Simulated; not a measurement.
# YH6Sr2Nb, PBE0: a self-consistent calculation at fixed positions

Program: an electronic-structure code (development build), plane waves with its own PAW datasets. The cell is a known structure type with other elements put in, at an estimated volume. It was generated, and needn't be a real material.

## Input

Lengths are in Å, energies in eV and positions fractional. Keys for the starting density, mixing and convergence are left out.

```yaml
crystal:
  lattice:
    - [0.0, 4.022731, 4.022731]
    - [4.022731, 0.0, 4.022731]
    - [4.022731, 4.022731, 0.0]
  atoms:
    - { symbol: "Y", position: [0.0, 0.0, 0.0] }
    - { symbol: H, position: [0.7335, 0.2665, 0.2665] }
    - { symbol: H, position: [0.2665, 0.7335, 0.2665] }
    - { symbol: H, position: [0.2665, 0.7335, 0.7335] }
    - { symbol: H, position: [0.7335, 0.2665, 0.7335] }
    - { symbol: H, position: [0.2665, 0.2665, 0.7335] }
    - { symbol: H, position: [0.7335, 0.7335, 0.2665] }
    - { symbol: Sr, position: [0.25, 0.25, 0.25] }
    - { symbol: Sr, position: [0.75, 0.75, 0.75] }
    - { symbol: Nb, position: [0.5, 0.5, 0.5] }
kpoints:
  mp_grid: { grid: [2, 2, 2], shift: [0, 0, 0] }
magnetization:
  spin_polarized: false
scf:
  occupations: { method: fermi_dirac }
hamiltonian:
  pseudopotentials: { kind: paw }
  xc: pbe0
basis:
  ecutwfc: 420
```

## Result

The hybrid ran on the mesh above. Its free energy and density were then corrected to a 4×4×4 mesh, by adding the change that a PBE run showed between the two meshes.

- Free energy: -15595.7831 eV per cell, -1559.5783 eV per atom (its zero depends on the PAW datasets)
- Valence electrons: 50
- k-points at the start of the run: 3
- Spin: not polarised

Electrons near each atom are the smooth valence density's integral over a sphere (radii in Å: Y 1.40, H 0.66, Sr 1.40, Nb 1.40). The spheres may overlap, only waves up to 11 Å⁻¹ are summed, and the values aren't ionic charges.

| Atom | Electrons |
|---|---|
| Y 1 | 8.92 |
| H 2 | 0.69 |
| H 3 | 0.69 |
| H 4 | 0.69 |
| H 5 | 0.69 |
| H 6 | 0.69 |
| H 7 | 0.69 |
| Sr 8 | 8.08 |
| Sr 9 | 8.08 |
| Nb 10 | 11.61 |

Long-wave Fourier components of the smooth valence density, as its integral over the cell times exp(-iG·r), in electrons:

| h k l | d, Å | Re | Im |
|---|---|---|---|
| 0 0 1 | 4.645 | -2.82 | 0.00 |
| 0 1 0 | 4.645 | -2.82 | 0.00 |
| 1 0 0 | 4.645 | -2.82 | 0.00 |
| 1 1 1 | 4.645 | -2.82 | 0.00 |
| 0 1 1 | 4.023 | 5.17 | 0.00 |
| 1 0 1 | 4.023 | 5.17 | 0.00 |
| 1 1 0 | 4.023 | 5.17 | 0.00 |
| 0 1 -1 | 2.845 | 18.5 | 0.00 |
| 1 0 -1 | 2.845 | 18.5 | 0.00 |
| 1 1 2 | 2.845 | 18.5 | 0.00 |
| 1 2 1 | 2.845 | 18.5 | 0.00 |
| 1 -1 0 | 2.845 | 18.5 | 0.00 |
| 2 1 1 | 2.845 | 18.5 | 0.00 |
| 0 1 2 | 2.426 | -0.91 | 0.00 |

This state isn't known to be the ground state.
